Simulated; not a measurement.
# NiO2H2, r2SCAN +U with spin-orbit coupling: a self-consistent calculation at fixed positions

Program: an electronic-structure code (development build), plane waves with its own PAW datasets. The cell matches entry 1548811 of the Crystallography Open Database, at 1.037 times its volume per atom.

## Input

Lengths are in Å, energies in eV and positions fractional. Keys for the starting density, mixing and convergence are left out.

```yaml
crystal:
  lattice:
    - [3.164819, 0.0, 0.0]
    - [-1.58241, 2.740816, 0.0]
    - [0.0, 0.0, 4.662005]
  atoms:
    - { symbol: Ni, position: [0.0, 0.0, 0.0], spin: 2, spin_axis: [1.0, 0.0, 0.0] }
    - { symbol: O, position: [0.3333, 0.6667, 0.2153] }
    - { symbol: O, position: [0.6667, 0.3333, 0.7847] }
    - { symbol: H, position: [0.3333, 0.6667, 0.4537] }
    - { symbol: H, position: [0.6667, 0.3333, 0.5463] }
kpoints:
  mp_grid: { grid: [7, 7, 4], shift: [0.0, 0.0, 0.0] }
magnetization:
  noncollinear: true
  spin_orbit: true
scf:
  occupations: { method: fermi_dirac }
hamiltonian:
  pseudopotentials: { kind: paw_fr }
  xc: r2scan
  hubbard:
    projectors: all-electron-ortho-atomic
    sites: [{ species: Ni, l: d, u_eff: 3.09 }]
basis:
  ecutwfc: 500
```

## Result

- Free energy: -7011.8410 eV per cell, -1402.3682 eV per atom (its zero depends on the PAW datasets)
- Energy extrapolated to zero smearing: -7011.8410 eV per cell
- Valence electrons: 32
- k-points at the start of the run: 99
- Spin: spinor wavefunctions
- Total spin moment of the cell: about (2.0, 0.0, 0.0) μB

Electrons near each atom are the smooth valence density's integral over a sphere (radii in Å: Ni 1.38, O 0.95, H 0.66). The spheres may overlap, only waves up to 11 Å⁻¹ are summed, and the values aren't ionic charges. The spin moments are the program's own, under a smooth weight round each atom that overlaps its neighbours', so an atom can show some of a neighbour's spin and they needn't add up to the total.

| Atom | Electrons | Spin moment (x, y, z), μB |
|---|---|---|
| Ni 1 | 17.50 | 1.72, 0.00, 0.00 |
| O 2 | 5.77 | 0.22, 0.00, 0.00 |
| O 3 | 5.77 | 0.22, 0.00, 0.00 |
| H 4 | 0.75 | 0.06, 0.00, 0.00 |
| H 5 | 0.75 | 0.06, 0.00, 0.00 |

Eigenvalues of the Hubbard occupation matrices (spin and orbital together):

- Ni 1 3d: 0.12 0.12 0.99 1.00 1.00 1.00 1.00 1.00 1.00 1.00

Long-wave Fourier components of the smooth valence density, as its integral over the cell times exp(-iG·r), in electrons:

| h k l | d, Å | Re | Im |
|---|---|---|---|
| 0 0 1 | 4.662 | 16.6 | 0.00 |
| 0 1 0 | 2.741 | 8.21 | 0.00 |
| 1 -1 0 | 2.741 | 8.21 | 0.00 |
| 1 0 0 | 2.741 | 8.21 | 0.00 |
| 0 1 1 | 2.363 | 17.9 | 0.00 |
| 0 1 -1 | 2.363 | 4.94 | 0.00 |
| 1 -1 1 | 2.363 | 17.9 | 0.00 |
| 1 -1 -1 | 2.363 | 4.95 | 0.00 |
| 1 0 1 | 2.363 | 4.94 | 0.00 |
| 1 0 -1 | 2.363 | 17.9 | 0.00 |
| 0 0 2 | 2.331 | 5.59 | 0.00 |
| 0 1 2 | 1.776 | 13.1 | 0.00 |
| 0 1 -2 | 1.776 | 10.0 | 0.00 |
| 1 -1 2 | 1.776 | 13.1 | 0.00 |

This state isn't known to be the ground state.
